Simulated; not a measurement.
# Cu2Yb2Ge2, r2SCAN: a self-consistent calculation at fixed positions

Program: an electronic-structure code (development build), plane waves with its own PAW datasets. The cell is a slab in vacuum. It was generated, and needn't be a real material.

## Input

Lengths are in Å, energies in eV and positions fractional. Keys for the starting density, mixing and convergence are left out.

```yaml
crystal:
  lattice:
    - [4.224478, 0.0, 0.0]
    - [-0.00332, -7.413543, 0.0]
    - [0.0, 0.0, 19.8142831]
  atoms:
    - { symbol: Cu, position: [0.718696, 0.267777, 0.57101653] }
    - { symbol: Cu, position: [0.777018, 0.777612, 0.42898347] }
    - { symbol: Yb, position: [0.275098, 0.979089, 0.49664037] }
    - { symbol: Yb, position: [0.180836, 0.515789, 0.50678743] }
    - { symbol: Ge, position: [0.724825, 0.718337, 0.56444049] }
    - { symbol: Ge, position: [0.801242, 0.204028, 0.43897293] }
kpoints:
  mp_grid: { grid: [4, 3, 1], shift: [0.0, 0.5, 0.0] }
magnetization:
  spin_polarized: false
scf:
  occupations: { method: fermi_dirac, width: 0.0532 }
  lower_state_search: standard
hamiltonian:
  pseudopotentials: { kind: paw }
  xc: r2scan
efield:
  axis: 3
  dipole_correction: true
  amplitude: 0.073
basis:
  ecutwfc: 500
```

## Result

- Free energy: -49476.4615 eV per cell, -8246.0769 eV per atom (its zero depends on the PAW datasets)
- Energy extrapolated to zero smearing: -49476.4197 eV per cell
- Valence electrons: 114
- k-points at the start of the run: 7
- Spin: not polarised

Electrons near each atom are the smooth valence density's integral over a sphere (radii in Å: Cu 1.40, Yb 1.40, Ge 1.40). The spheres may overlap, only waves up to 11 Å⁻¹ are summed, and the values aren't ionic charges.

| Atom | Electrons |
|---|---|
| Cu 1 | 18.16 |
| Cu 2 | 18.23 |
| Yb 3 | 21.99 |
| Yb 4 | 22.02 |
| Ge 5 | 12.78 |
| Ge 6 | 12.71 |

Long-wave Fourier components of the smooth valence density, as the integral over the cell of the density times exp(-iG·r), in electrons:

| h k l | d, Å | Re | Im |
|---|---|---|---|
| 0 0 1 | 19.814 | -107 | 0.77 |
| 0 0 2 | 9.907 | 87.8 | -1.37 |
| 0 1 0 | 7.413 | 2.17 | 5.22 |
| 0 1 1 | 6.944 | 3.55 | -11.1 |
| 0 1 -1 | 6.944 | -7.54 | 0.95 |
| 0 0 3 | 6.605 | -61.2 | 1.71 |
| 0 1 2 | 5.936 | -8.09 | 15.5 |
| 0 1 -2 | 5.936 | 11.1 | -6.30 |
| 0 0 4 | 4.954 | 33.2 | -1.77 |
| 0 1 3 | 4.931 | 10.2 | -18.0 |
| 0 1 -3 | 4.931 | -12.0 | 9.92 |
| 1 0 0 | 4.224 | 6.50 | 17.9 |
| 1 0 1 | 4.132 | -6.38 | -17.3 |
| 1 0 -1 | 4.132 | -6.36 | -8.93 |

This state isn't known to be the ground state.
